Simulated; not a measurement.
# W2Br4, PBEsol: a self-consistent calculation at fixed positions

Program: an electronic-structure code (development build), plane waves with its own PAW datasets. The cell is a known structure type with other elements put in, at an estimated volume. It was generated, and needn't be a real material.

## Input

Lengths are in Å, energies in eV and positions fractional. Keys for the starting density, mixing and convergence are left out.

```yaml
crystal:
  lattice:
    - [6.57745679, 0.0, 0.0]
    - [0.0, 6.57745679, 0.0]
    - [0.0, 0.0, 3.7488792]
  atoms:
    - { symbol: W, position: [0.0, 0.0, 0.0] }
    - { symbol: W, position: [0.5, 0.5, 0.5] }
    - { symbol: Br, position: [0.3, 0.3, 0.0] }
    - { symbol: Br, position: [0.2, 0.8, 0.5] }
    - { symbol: Br, position: [0.7, 0.7, 0.0] }
    - { symbol: Br, position: [0.8, 0.2, 0.5] }
kpoints:
  mp_grid: { grid: [3, 3, 5], shift: [0.0, 0.0, 0.0] }
magnetization:
  spin_polarized: false
scf:
  occupations: { method: fermi_dirac, width: 0.0207 }
  lower_state_search: "off"
hamiltonian:
  pseudopotentials: { kind: paw }
  xc: pbesol
basis:
  ecutwfc: 420
```

## Result

- Free energy: -31455.1523 eV per cell, -5242.5254 eV per atom (its zero depends on the PAW datasets)
- Energy extrapolated to zero smearing: -31455.1449 eV per cell
- Valence electrons: 56
- k-points at the start of the run: 9
- Spin: not polarised

Electrons near each atom are the smooth valence density's integral over a sphere (radii in Å: W 1.40, Br 1.40). The spheres may overlap, only waves up to 11 Å⁻¹ are summed, and the values aren't ionic charges.

| Atom | Electrons |
|---|---|
| W 1 | 12.17 |
| W 2 | 12.17 |
| Br 3 | 6.13 |
| Br 4 | 6.13 |
| Br 5 | 6.13 |
| Br 6 | 6.13 |

Long-wave Fourier components of the smooth valence density, as its integral over the cell times exp(-iG·r), in electrons:

| h k l | d, Å | Re | Im |
|---|---|---|---|
| 1 1 0 | 4.651 | 22.5 | 0.00 |
| 1 -1 0 | 4.651 | 22.5 | 0.00 |
| 0 2 0 | 3.289 | 5.65 | 0.00 |
| 2 0 0 | 3.289 | 5.65 | 0.00 |
| 0 1 1 | 3.257 | 11.9 | 0.00 |
| 0 1 -1 | 3.257 | 11.9 | 0.00 |
| 1 0 1 | 3.257 | 11.9 | 0.00 |
| 1 0 -1 | 3.257 | 11.9 | 0.00 |
| 1 2 0 | 2.942 | 5.99 | 0.00 |
| 1 -2 0 | 2.942 | -5.99 | 0.00 |
| 2 1 0 | 2.942 | 5.99 | 0.00 |
| 2 -1 0 | 2.942 | -5.99 | 0.00 |
| 1 1 1 | 2.919 | -9.57 | 0.00 |
| 1 1 -1 | 2.919 | -9.57 | 0.00 |

This state isn't known to be the ground state.
